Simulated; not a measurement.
# Ge7GaNb4, r2SCAN: a self-consistent calculation at fixed positions

Program: an electronic-structure code (development build), plane waves with its own PAW datasets. The cell is a crystal's, with a point defect. It was generated, and needn't be a real material.

## Input

Lengths are in Å, energies in eV and positions fractional. Keys for the starting density, mixing and convergence are left out.

```yaml
crystal:
  lattice:
    - [0.000391, 7.912573, 0.010276]
    - [3.949262, 0.000195, -0.006129]
    - [1.985052, 1.969587, -6.645553]
  atoms:
    - { symbol: Ge, position: [0.266191, 0.487504, 0.133853] }
    - { symbol: Ge, position: [0.723381, 0.414425, 0.140326] }
    - { symbol: Ga, position: [0.088374, 0.624562, 0.682084] }
    - { symbol: Ge, position: [0.572492, 0.666241, 0.667594] }
    - { symbol: Ge, position: [0.162026, 0.788222, 0.332001] }
    - { symbol: Ge, position: [0.663942, 0.828363, 0.364069] }
    - { symbol: Ge, position: [0.287049, 0.592548, 0.834199] }
    - { symbol: Ge, position: [0.797258, 0.600665, 0.842041] }
    - { symbol: Nb, position: [0.013757, 0.963109, 0.954469] }
    - { symbol: Nb, position: [0.477011, 0.030627, 0.006175] }
    - { symbol: Nb, position: [0.410935, 0.282543, 0.480689] }
    - { symbol: Nb, position: [0.888493, 0.187128, 0.532209] }
kpoints:
  mp_grid: { grid: [3, 5, 3], shift: [0.5, 0.5, 0.5] }
magnetization:
  spin_polarized: false
scf:
  occupations: { method: fermi_dirac, width: 0.0265 }
  lower_state_search: "off"
hamiltonian:
  pseudopotentials: { kind: paw }
  xc: r2scan
basis:
  ecutwfc: 500
```

## Result

- Free energy: -52152.5325 eV per cell, -4346.0444 eV per atom (its zero depends on the PAW datasets)
- Energy extrapolated to zero smearing: -52152.5214 eV per cell
- Valence electrons: 163
- k-points at the start of the run: 23
- Spin: not polarised

Electrons near each atom are the smooth valence density's integral over a sphere (radii in Å: Ge 1.40, Ga 1.40, Nb 1.40). The spheres may overlap, only waves up to 11 Å⁻¹ are summed, and the values aren't ionic charges.

| Atom | Electrons |
|---|---|
| Ge 1 | 13.95 |
| Ge 2 | 13.63 |
| Ga 3 | 12.88 |
| Ge 4 | 13.80 |
| Ge 5 | 13.42 |
| Ge 6 | 13.64 |
| Ge 7 | 13.96 |
| Ge 8 | 13.86 |
| Nb 9 | 11.34 |
| Nb 10 | 11.31 |
| Nb 11 | 11.18 |
| Nb 12 | 11.11 |

Long-wave Fourier components of the smooth valence density, as its integral over the cell times exp(-iG·r), in electrons:

| h k l | d, Å | Re | Im |
|---|---|---|---|
| 1 0 0 | 7.589 | -4.80 | -2.28 |
| 0 0 1 | 6.645 | 4.01 | 7.16 |
| 1 0 1 | 5.894 | -0.08 | 2.17 |
| 1 0 -1 | 4.418 | 2.64 | -12.0 |
| 2 0 0 | 3.795 | -16.9 | -10.6 |
| 2 0 1 | 3.789 | -22.6 | 29.5 |
| 0 1 1 | 3.789 | -20.7 | -15.2 |
| 0 1 0 | 3.782 | -25.0 | 27.2 |
| 1 1 1 | 3.504 | 6.55 | -4.09 |
| 1 -1 0 | 3.501 | -1.69 | 2.36 |
| 1 0 2 | 3.420 | -3.07 | 8.95 |
| 0 0 2 | 3.322 | -2.61 | 3.31 |
| 1 -1 -1 | 3.287 | -0.27 | -14.0 |
| 1 1 0 | 3.280 | 8.16 | 10.2 |

This state isn't known to be the ground state.
